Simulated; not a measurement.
# K2As2Sn2, a composed functional: a self-consistent calculation at fixed positions

Program: an electronic-structure code (development build), plane waves with its own PAW datasets. The cell matches entry 1540290 of the Crystallography Open Database, at 1.045 times its volume per atom.

## Input

Lengths are in Å, energies in eV and positions fractional. Keys for the starting density, mixing and convergence are left out.

```yaml
crystal:
  lattice:
    - [4.164357, 0.0, 0.0]
    - [-2.082179, 3.606444, 0.0]
    - [0.0, 0.0, 13.036452]
  atoms:
    - { symbol: K, position: [0.3333, 0.6667, 0.0] }
    - { symbol: K, position: [0.6666, 0.3333, 0.5] }
    - { symbol: As, position: [0.3333, 0.6667, 0.6709] }
    - { symbol: As, position: [0.6666, 0.3333, 0.1709] }
    - { symbol: Sn, position: [0.0, 0.0, 0.2742] }
    - { symbol: Sn, position: [0.0, 0.0, 0.7742] }
kpoints:
  mp_grid: { grid: [3, 3, 1], shift: [0, 0, 0] }
magnetization:
  spin_polarized: false
scf:
  occupations: { method: fermi_dirac, width: 0.0867 }
hamiltonian:
  pseudopotentials: { kind: paw }
  xc:
    exchange: pbe
    correlation: pbe
    exx: [{ coeff: 0.308, omega: 1.128 }, { coeff: 0.033 }]
basis:
  ecutwfc: 420
```

## Result

The hybrid ran on the mesh above. Its free energy and density were then corrected to a 5×5×2 mesh, by adding the change that a PBE run showed between the two meshes.

- Free energy: -24850.6081 eV per cell, -4141.7680 eV per atom (its zero depends on the PAW datasets)
- Valence electrons: 76
- k-points at the start of the run: 4
- Spin: not polarised

Electrons near each atom are the smooth valence density's integral over a sphere (radii in Å: K 1.40, As 1.40, Sn 1.40). The spheres may overlap, only waves up to 11 Å⁻¹ are summed, and the values aren't ionic charges.

| Atom | Electrons |
|---|---|
| K 1 | 7.85 |
| K 2 | 7.85 |
| As 3 | 14.03 |
| As 4 | 14.03 |
| Sn 5 | 12.18 |
| Sn 6 | 12.18 |

Long-wave Fourier components of the smooth valence density, as its integral over the cell times exp(-iG·r), in electrons:

| h k l | d, Å | Re | Im |
|---|---|---|---|
| 0 0 2 | 6.518 | -22.9 | -15.6 |
| 0 1 0 | 3.606 | 1.74 | 0.00 |
| 1 0 0 | 3.606 | 1.73 | -0.01 |
| 1 -1 0 | 3.606 | 1.73 | -0.01 |
| 0 1 1 | 3.476 | -16.9 | 0.69 |
| 0 1 -1 | 3.476 | 16.9 | 0.69 |
| 1 0 1 | 3.476 | 16.9 | -0.69 |
| 1 0 -1 | 3.476 | -16.9 | -0.70 |
| 1 -1 1 | 3.476 | -16.9 | 0.69 |
| 1 -1 -1 | 3.476 | 16.9 | 0.70 |
| 0 0 4 | 3.259 | 16.1 | 9.27 |
| 0 1 2 | 3.156 | -15.8 | 14.0 |
| 0 1 -2 | 3.156 | -15.8 | -14.0 |
| 1 0 2 | 3.156 | -15.8 | 14.0 |

This state isn't known to be the ground state.
